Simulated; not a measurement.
# LuKS2, PBE: a self-consistent calculation at fixed positions

Program: an electronic-structure code (development build), plane waves with its own PAW datasets. The cell is strained, with displaced atoms. It was generated, and needn't be a real material.

## Input

Lengths are in Å, energies in eV and positions fractional. Keys for the starting density, mixing and convergence are left out.

```yaml
crystal:
  lattice:
    - [3.880173, 0.000684, -0.004054]
    - [-1.939495, 3.370638, 0.00324]
    - [-1.947373, 1.125905, 7.177161]
  atoms:
    - { symbol: Lu, position: [0.55502, 0.55149, 0.521566] }
    - { symbol: K, position: [0.031812, 0.989869, 0.000847] }
    - { symbol: S, position: [0.18096, 0.755968, 0.689932] }
    - { symbol: S, position: [0.776149, 0.270545, 0.325129] }
kpoints:
  mp_grid: { grid: [5, 5, 3], shift: [0.5, 0.5, 0.5] }
magnetization:
  spin_polarized: false
scf:
  occupations: { method: fermi_dirac }
  lower_state_search: "off"
hamiltonian:
  pseudopotentials: { kind: paw }
  xc: pbe
basis:
  ecutwfc: 420
```

## Result

- Free energy: -18080.8152 eV per cell, -4520.2038 eV per atom (its zero depends on the PAW datasets)
- Energy extrapolated to zero smearing: -18080.8152 eV per cell
- Valence electrons: 46
- k-points at the start of the run: 38
- Spin: not polarised

Electrons near each atom are the smooth valence density's integral over a sphere (radii in Å: Lu 1.40, K 1.40, S 1.32). The spheres may overlap, only waves up to 11 Å⁻¹ are summed, and the values aren't ionic charges.

| Atom | Electrons |
|---|---|
| Lu 1 | 23.15 |
| K 2 | 7.87 |
| S 3 | 5.62 |
| S 4 | 5.47 |

Long-wave Fourier components of the smooth valence density, as its integral over the cell times exp(-iG·r), in electrons:

| h k l | d, Å | Re | Im |
|---|---|---|---|
| 0 0 1 | 7.175 | -19.3 | 3.23 |
| 0 0 2 | 3.587 | 19.3 | -4.66 |
| 0 1 0 | 3.330 | -12.0 | 6.18 |
| 1 -1 -1 | 3.323 | -11.6 | -3.16 |
| 1 0 0 | 3.322 | -9.76 | 5.32 |
| 0 1 1 | 3.217 | 16.0 | -6.92 |
| 1 0 -1 | 3.212 | 16.8 | -5.92 |
| 1 -1 0 | 3.208 | 17.3 | -3.09 |
| 0 1 -1 | 2.856 | 25.9 | -2.95 |
| 1 -1 -2 | 2.854 | 24.8 | 4.18 |
| 1 0 1 | 2.850 | 23.1 | -8.33 |
| 0 1 2 | 2.655 | -5.48 | 8.60 |
| 1 0 -2 | 2.652 | -9.38 | 0.91 |
| 1 -1 1 | 2.647 | -8.81 | 1.77 |

This state isn't known to be the ground state.
